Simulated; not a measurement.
# Ba2Ti2O6, PBE +U: a self-consistent calculation at fixed positions

Program: an electronic-structure code (development build), plane waves with its own PAW datasets. The cell matches entry 9014273 of the Crystallography Open Database, at 0.995 times its volume per atom.

## Input

Lengths are in Å, energies in eV and positions fractional. Keys for the starting density, mixing and convergence are left out.

```yaml
crystal:
  lattice:
    - [3.9786399, 3.9786399, 0.0]
    - [3.9786399, -3.9786399, 0.0]
    - [0.0, 0.0, 4.01856604]
  atoms:
    - { symbol: Ba, position: [0.0, 0.0, 0.0] }
    - { symbol: Ba, position: [0.5, 0.5, 0.0] }
    - { symbol: Ti, position: [0.0, 0.5, 0.265] }
    - { symbol: Ti, position: [0.5, 0.0, 0.265] }
    - { symbol: O, position: [0.0, 0.5, 0.977] }
    - { symbol: O, position: [0.5, 0.0, 0.977] }
    - { symbol: O, position: [0.25, 0.25, 0.236] }
    - { symbol: O, position: [0.75, 0.75, 0.236] }
    - { symbol: O, position: [0.25, 0.75, 0.236] }
    - { symbol: O, position: [0.75, 0.25, 0.236] }
kpoints:
  mp_grid: { grid: [3, 3, 5], shift: [0.0, 0.0, 0.0] }
magnetization:
  spin_polarized: true
scf:
  occupations: { method: fermi_dirac, width: 0.1251 }
hamiltonian:
  pseudopotentials: { kind: paw }
  xc: pbe
  hubbard:
    projectors: all-electron-ortho-atomic
    sites: [{ species: Ti, l: d, u_eff: 4.99 }]
basis:
  ecutwfc: 420
```

## Result

- Free energy: -20273.8602 eV per cell, -2027.3860 eV per atom (its zero depends on the PAW datasets)
- Energy extrapolated to zero smearing: -20273.8602 eV per cell
- Valence electrons: 80
- k-points at the start of the run: 9
- Spin: collinear, with every site's spin moment under 0.01 μB

Electrons near each atom are the smooth valence density's integral over a sphere (radii in Å: Ba 1.40, Ti 1.40, O 0.95). The spheres may overlap, only waves up to 11 Å⁻¹ are summed, and the values aren't ionic charges.

| Atom | Electrons |
|---|---|
| Ba 1 | 8.00 |
| Ba 2 | 8.00 |
| Ti 3 | 15.45 |
| Ti 4 | 15.45 |
| O 5 | 7.38 |
| O 6 | 7.38 |
| O 7 | 5.92 |
| O 8 | 5.92 |
| O 9 | 5.92 |
| O 10 | 5.92 |

Long-wave Fourier components of the smooth valence density, as its integral over the cell times exp(-iG·r), in electrons:

| h k l | d, Å | Re | Im |
|---|---|---|---|
| 0 0 1 | 4.019 | 21.0 | -37.0 |
| 1 1 0 | 3.979 | -16.9 | 0.00 |
| 1 -1 0 | 3.979 | -16.9 | 0.00 |
| 1 1 1 | 2.827 | -0.78 | 12.9 |
| 1 1 -1 | 2.827 | -0.78 | -12.9 |
| 1 -1 1 | 2.827 | -0.78 | 12.9 |
| 1 -1 -1 | 2.827 | -0.78 | -12.9 |
| 0 2 0 | 2.813 | 11.2 | 0.00 |
| 2 0 0 | 2.813 | 11.2 | 0.00 |
| 0 2 1 | 2.305 | 8.32 | 4.13 |
| 0 2 -1 | 2.305 | 8.32 | -4.13 |
| 2 0 1 | 2.305 | 8.32 | 4.13 |
| 2 0 -1 | 2.305 | 8.32 | -4.13 |
| 0 0 2 | 2.009 | -13.7 | 1.85 |

This state isn't known to be the ground state.
